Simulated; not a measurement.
# KGdS2, PBE: a self-consistent calculation at fixed positions

Program: an electronic-structure code (development build), plane waves with its own PAW datasets. The cell is strained, with displaced atoms. It was generated, and needn't be a real material.

## Input

Lengths are in Å, energies in eV and positions fractional. Keys for the starting density, mixing and convergence are left out.

```yaml
crystal:
  lattice:
    - [1.978523, 3.445973, 0.017194]
    - [-2.100678, 3.5165, 0.004996]
    - [0.062575, -2.297868, 7.290155]
  atoms:
    - { symbol: K, position: [0.090963, 0.960842, 0.985001] }
    - { symbol: Gd, position: [0.515295, 0.418307, 0.524267] }
    - { symbol: S, position: [0.156211, 0.262864, 0.729934] }
    - { symbol: S, position: [0.741479, 0.740647, 0.264912] }
kpoints:
  mp_grid: { grid: [5, 5, 3], shift: [0.5, 0.0, 0.0] }
magnetization:
  spin_polarized: false
scf:
  occupations: { method: fermi_dirac }
  lower_state_search: "off"
hamiltonian:
  pseudopotentials: { kind: paw }
  xc: pbe
basis:
  ecutwfc: 420
```

## Result

- Free energy: -12673.1310 eV per cell, -3168.2828 eV per atom (its zero depends on the PAW datasets)
- Energy extrapolated to zero smearing: -12672.7008 eV per cell
- Valence electrons: 39
- k-points at the start of the run: 38
- Spin: not polarised

Electrons near each atom are the smooth valence density's integral over a sphere (radii in Å: K 1.40, Gd 1.40, S 1.32). The spheres may overlap, only waves up to 11 Å⁻¹ are summed, and the values aren't ionic charges.

| Atom | Electrons |
|---|---|
| K 1 | 7.95 |
| Gd 2 | 15.80 |
| S 3 | 5.46 |
| S 4 | 5.25 |

Long-wave Fourier components of the smooth valence density, as its integral over the cell times exp(-iG·r), in electrons:

| h k l | d, Å | Re | Im |
|---|---|---|---|
| 0 0 1 | 7.297 | -9.11 | 3.09 |
| 0 0 2 | 3.649 | 10.4 | -2.78 |
| 0 1 0 | 3.525 | -5.20 | -4.46 |
| 1 1 -1 | 3.433 | -5.18 | -8.72 |
| 1 0 0 | 3.428 | -5.07 | -1.40 |
| 0 1 -1 | 3.398 | 8.22 | 8.21 |
| 1 1 0 | 3.322 | 9.74 | 0.95 |
| 1 0 -1 | 3.296 | 9.74 | -4.65 |
| 0 1 1 | 2.989 | 19.9 | 5.39 |
| 1 0 1 | 2.939 | 18.9 | -3.18 |
| 1 1 -2 | 2.928 | 17.0 | 5.80 |
| 0 1 -2 | 2.771 | -0.65 | -6.96 |
| 1 1 1 | 2.733 | -3.49 | -3.18 |
| 1 0 -2 | 2.706 | -6.23 | -5.14 |

This state isn't known to be the ground state.
